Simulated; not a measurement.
# CdIn2Te4, PBE: a self-consistent calculation at fixed positions

Program: an electronic-structure code (development build), plane waves with its own PAW datasets. The cell is strained, with displaced atoms. It was generated, and needn't be a real material.

## Input

Lengths are in Å, energies in eV and positions fractional. Keys for the starting density, mixing and convergence are left out.

```yaml
crystal:
  lattice:
    - [-0.032014, 6.380204, -0.000491]
    - [6.35777, -0.032014, -0.01867]
    - [3.181535, 3.174586, -6.406628]
  atoms:
    - { symbol: Cd, position: [0.981808, 0.97617, 0.019096] }
    - { symbol: In, position: [0.529609, 0.50914, 0.977459] }
    - { symbol: In, position: [0.79304, 0.252915, 0.469803] }
    - { symbol: Te, position: [0.372496, 0.400115, 0.726554] }
    - { symbol: Te, position: [0.604514, 0.075335, 0.296571] }
    - { symbol: Te, position: [0.891034, 0.872886, 0.753767] }
    - { symbol: Te, position: [0.106937, 0.606239, 0.274274] }
kpoints:
  mp_grid: { grid: [3, 3, 3], shift: [0.5, 0.5, 0.5] }
magnetization:
  spin_polarized: false
scf:
  occupations: { method: fermi_dirac }
  lower_state_search: "off"
hamiltonian:
  pseudopotentials: { kind: paw }
  xc: pbe
basis:
  ecutwfc: 420
```

## Result

- Free energy: -47371.5057 eV per cell, -6767.3580 eV per atom (its zero depends on the PAW datasets)
- Energy extrapolated to zero smearing: -47371.5050 eV per cell
- Valence electrons: 110
- k-points at the start of the run: 14
- Spin: not polarised

Electrons near each atom are the smooth valence density's integral over a sphere (radii in Å: Cd 1.40, In 1.40, Te 1.40). The spheres may overlap, only waves up to 11 Å⁻¹ are summed, and the values aren't ionic charges.

| Atom | Electrons |
|---|---|
| Cd 1 | 18.77 |
| In 2 | 11.39 |
| In 3 | 11.62 |
| Te 4 | 14.06 |
| Te 5 | 14.13 |
| Te 6 | 14.20 |
| Te 7 | 14.25 |

Long-wave Fourier components of the smooth valence density, as its integral over the cell times exp(-iG·r), in electrons:

| h k l | d, Å | Re | Im |
|---|---|---|---|
| 0 0 1 | 6.397 | 10.1 | -2.06 |
| 1 0 1 | 5.710 | 9.73 | -8.90 |
| 1 0 0 | 5.709 | 10.7 | 13.0 |
| 0 1 1 | 5.707 | 5.51 | 9.66 |
| 0 1 0 | 5.680 | 6.29 | -3.58 |
| 1 -1 0 | 4.526 | 16.5 | 3.63 |
| 1 1 1 | 4.481 | 16.0 | 6.41 |
| 1 -1 -1 | 3.702 | 33.7 | -48.7 |
| 1 -1 1 | 3.688 | 37.4 | 39.3 |
| 1 1 2 | 3.677 | 30.4 | -42.2 |
| 1 1 0 | 3.663 | 26.7 | 41.8 |
| 0 1 2 | 3.551 | 8.92 | -9.44 |
| 1 0 2 | 3.546 | -0.93 | 7.59 |
| 1 0 -1 | 3.545 | 4.50 | -1.67 |

This state isn't known to be the ground state.
